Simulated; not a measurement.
# Bi8K4, a composed functional: a self-consistent calculation at fixed positions

Program: an electronic-structure code (development build), plane waves with its own PAW datasets. The cell is a known structure type with other elements put in, then strained and with its atoms displaced. It was generated, and needn't be a real material.

## Input

Lengths are in Å, energies in eV and positions fractional. Keys for the starting density, mixing and convergence are left out.

```yaml
crystal:
  lattice:
    - [6.635322, -0.029478, 0.047777]
    - [-3.343189, 5.764671, -0.02001]
    - [0.07719, 0.007235, 10.790557]
  atoms:
    - { symbol: Bi, position: [0.891659, 0.713284, 0.25784] }
    - { symbol: Bi, position: [0.154063, 0.793709, 0.752604] }
    - { symbol: Bi, position: [0.33688, 0.129401, 0.23686] }
    - { symbol: Bi, position: [0.155446, 0.310996, 0.737426] }
    - { symbol: Bi, position: [0.848035, 0.187197, 0.239687] }
    - { symbol: Bi, position: [0.672754, 0.83455, 0.759774] }
    - { symbol: K, position: [0.362451, 0.678429, 0.067338] }
    - { symbol: K, position: [0.65109, 0.367836, 0.571206] }
    - { symbol: K, position: [0.341255, 0.644322, 0.457494] }
    - { symbol: K, position: [0.682375, 0.340519, 0.958053] }
    - { symbol: Bi, position: [0.000192, 0.984775, 0.980226] }
    - { symbol: Bi, position: [0.020722, 0.039995, 0.497126] }
kpoints:
  mp_grid: { grid: [3, 3, 2], shift: [0.0, 0.0, 0.5] }
magnetization:
  spin_polarized: false
scf:
  occupations: { method: fermi_dirac }
  lower_state_search: "off"
hamiltonian:
  pseudopotentials: { kind: paw }
  xc: { exchange: r2scan, correlation: pbesol }
basis:
  ecutwfc: 500
```

## Result

- Free energy: -105591.9144 eV per cell, -8799.3262 eV per atom (its zero depends on the PAW datasets)
- Energy extrapolated to zero smearing: -105591.7933 eV per cell
- Valence electrons: 156
- k-points at the start of the run: 9
- Spin: not polarised

Electrons near each atom are the smooth valence density's integral over a sphere (radii in Å: Bi 1.40, K 1.40). The spheres may overlap, only waves up to 11 Å⁻¹ are summed, and the values aren't ionic charges.

| Atom | Electrons |
|---|---|
| Bi 1 | 12.88 |
| Bi 2 | 12.85 |
| Bi 3 | 12.89 |
| Bi 4 | 12.88 |
| Bi 5 | 12.82 |
| Bi 6 | 12.86 |
| K 7 | 7.84 |
| K 8 | 7.84 |
| K 9 | 7.84 |
| K 10 | 7.84 |
| Bi 11 | 12.86 |
| Bi 12 | 12.86 |

Long-wave Fourier components of the smooth valence density, as the integral over the cell of the density times exp(-iG·r), in electrons:

| h k l | d, Å | Re | Im |
|---|---|---|---|
| 0 0 1 | 10.790 | 1.35 | 1.68 |
| 1 -1 0 | 5.769 | 21.2 | -0.74 |
| 0 1 0 | 5.750 | 23.1 | 1.59 |
| 1 0 0 | 5.725 | 27.0 | -2.88 |
| 0 0 2 | 5.395 | -26.2 | -2.72 |
| 1 -1 1 | 5.112 | -17.0 | 1.97 |
| 1 0 1 | 5.085 | 7.23 | 3.55 |
| 0 1 1 | 5.077 | -6.82 | -1.42 |
| 0 1 -1 | 5.071 | 14.9 | 7.65 |
| 1 -1 -1 | 5.063 | 9.99 | -7.22 |
| 1 0 -1 | 5.030 | -8.88 | 4.49 |
| 1 -1 2 | 3.964 | 7.08 | 5.14 |
| 1 0 2 | 3.952 | -7.86 | 6.09 |
| 0 1 2 | 3.937 | -8.80 | 0.41 |

This state isn't known to be the ground state.
